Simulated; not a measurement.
# TmMn6Ge6, PBE: a self-consistent calculation at fixed positions

Program: an electronic-structure code (development build), plane waves with its own PAW datasets. The cell is disordered. It was generated, and needn't be a real material.

## Input

Lengths are in Å, energies in eV and positions fractional. Keys for the starting density, mixing and convergence are left out.

```yaml
crystal:
  lattice:
    - [6.231216, -0.046562, -0.100218]
    - [0.143493, 5.290872, 1.194644]
    - [-0.144103, -0.614884, 6.013777]
  atoms:
    - { symbol: Tm, position: [0.05426, 0.586416, 0.705875] }
    - { symbol: Mn, position: [0.455754, 0.205192, 0.110329] }
    - { symbol: Mn, position: [0.228996, 0.231888, 0.443058] }
    - { symbol: Mn, position: [0.354923, 0.790868, 0.388109] }
    - { symbol: Mn, position: [0.506816, 0.582667, 0.819287] }
    - { symbol: Mn, position: [0.078766, 0.029182, 0.100398] }
    - { symbol: Mn, position: [0.763056, 0.82029, 0.35985] }
    - { symbol: Ge, position: [0.807594, 0.360336, 0.03286] }
    - { symbol: Ge, position: [0.960333, 0.085181, 0.705233] }
    - { symbol: Ge, position: [0.05584, 0.585683, 0.215238] }
    - { symbol: Ge, position: [0.63107, 0.190775, 0.515316] }
    - { symbol: Ge, position: [0.327581, 0.990197, 0.799723] }
    - { symbol: Ge, position: [0.704491, 0.928054, 0.951353] }
kpoints:
  mp_grid: { grid: [3, 4, 3], shift: [0.0, 0.5, 0.5] }
magnetization:
  spin_polarized: false
scf:
  occupations: { method: fermi_dirac }
  lower_state_search: "off"
hamiltonian:
  pseudopotentials: { kind: paw }
  xc: pbe
basis:
  ecutwfc: 420
```

## Result

- Free energy: -62066.6446 eV per cell, -4774.3573 eV per atom (its zero depends on the PAW datasets)
- Energy extrapolated to zero smearing: -62066.1758 eV per cell
- Valence electrons: 197
- k-points at the start of the run: 18
- Spin: not polarised

Electrons near each atom are the smooth valence density's integral over a sphere (radii in Å: Tm 1.40, Mn 1.40, Ge 1.40). The spheres may overlap, only waves up to 11 Å⁻¹ are summed, and the values aren't ionic charges.

| Atom | Electrons |
|---|---|
| Tm 1 | 21.11 |
| Mn 2 | 14.75 |
| Mn 3 | 14.81 |
| Mn 4 | 14.41 |
| Mn 5 | 14.50 |
| Mn 6 | 14.90 |
| Mn 7 | 14.50 |
| Ge 8 | 13.37 |
| Ge 9 | 13.58 |
| Ge 10 | 13.38 |
| Ge 11 | 13.05 |
| Ge 12 | 13.43 |
| Ge 13 | 13.45 |

Long-wave Fourier components of the smooth valence density, as its integral over the cell times exp(-iG·r), in electrons:

| h k l | d, Å | Re | Im |
|---|---|---|---|
| 1 0 0 | 6.226 | 9.80 | -6.53 |
| 0 0 1 | 5.999 | 4.63 | 5.50 |
| 0 1 0 | 5.386 | 18.4 | -1.26 |
| 1 0 -1 | 4.412 | -0.55 | 10.7 |
| 0 1 1 | 4.270 | -0.93 | -12.2 |
| 1 0 1 | 4.234 | -0.71 | 16.4 |
| 1 1 0 | 4.115 | -11.4 | 7.74 |
| 1 -1 0 | 4.033 | -11.2 | -5.18 |
| 0 1 -1 | 3.788 | 5.53 | 0.42 |
| 1 -1 -1 | 3.543 | 12.5 | -4.35 |
| 1 1 1 | 3.500 | 16.3 | 3.16 |
| 1 1 -1 | 3.296 | 1.84 | -22.4 |
| 1 -1 1 | 3.180 | -4.70 | -13.9 |
| 2 0 0 | 3.113 | 8.82 | -7.26 |

This state isn't known to be the ground state.
